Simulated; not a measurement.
# Bi2O2Br2, PBE: a self-consistent calculation at fixed positions

Program: an electronic-structure code (development build), plane waves with its own PAW datasets. The cell matches entry 1010421 of the Crystallography Open Database, at 0.978 times its volume per atom.

## Input

Lengths are in Å, energies in eV and positions fractional. Keys for the starting density, mixing and convergence are left out.

```yaml
crystal:
  lattice:
    - [3.89125, 0.0, 0.0]
    - [0.0, 3.89125, 0.0]
    - [0.0, 0.0, 8.05052]
  atoms:
    - { symbol: Bi, position: [0.0, 0.5, 0.153] }
    - { symbol: Bi, position: [0.5, 0.0, 0.847] }
    - { symbol: O, position: [0.0, 0.0, 0.0] }
    - { symbol: O, position: [0.5, 0.5, 0.0] }
    - { symbol: Br, position: [0.0, 0.5, 0.65] }
    - { symbol: Br, position: [0.5, 0.0, 0.35] }
kpoints:
  mp_grid: { grid: [5, 5, 3], shift: [0.0, 0.0, 0.0] }
magnetization:
  spin_polarized: false
scf:
  occupations: { method: fermi_dirac }
  lower_state_search: "off"
hamiltonian:
  pseudopotentials: { kind: paw }
  xc: pbe
basis:
  ecutwfc: 420
```

## Result

- Free energy: -31495.9314 eV per cell, -5249.3219 eV per atom (its zero depends on the PAW datasets)
- Energy extrapolated to zero smearing: -31495.9314 eV per cell
- Valence electrons: 56
- k-points at the start of the run: 12
- Spin: not polarised

Electrons near each atom are the smooth valence density's integral over a sphere (radii in Å: Bi 1.40, O 0.95, Br 1.40). The spheres may overlap, only waves up to 11 Å⁻¹ are summed, and the values aren't ionic charges.

| Atom | Electrons |
|---|---|
| Bi 1 | 12.65 |
| Bi 2 | 12.65 |
| O 3 | 5.68 |
| O 4 | 5.68 |
| Br 5 | 6.08 |
| Br 6 | 6.08 |

Long-wave Fourier components of the smooth valence density, as its integral over the cell times exp(-iG·r), in electrons:

| h k l | d, Å | Re | Im |
|---|---|---|---|
| 0 0 1 | 8.050 | 19.5 | 0.00 |
| 0 0 2 | 4.025 | 0.63 | 0.00 |
| 0 1 1 | 3.503 | 0.00 | 8.83 |
| 0 1 -1 | 3.503 | 0.00 | -8.83 |
| 1 0 1 | 3.503 | 0.00 | -8.83 |
| 1 0 -1 | 3.503 | 0.00 | 8.83 |
| 0 1 2 | 2.798 | 0.00 | 18.4 |
| 0 1 -2 | 2.798 | 0.00 | -18.4 |
| 1 0 2 | 2.798 | 0.00 | -18.4 |
| 1 0 -2 | 2.798 | 0.00 | 18.4 |
| 1 1 0 | 2.752 | -10.5 | 0.00 |
| 1 -1 0 | 2.752 | -10.5 | 0.00 |
| 0 0 3 | 2.683 | -0.85 | 0.00 |
| 1 1 1 | 2.604 | 2.95 | 0.00 |

This state isn't known to be the ground state.
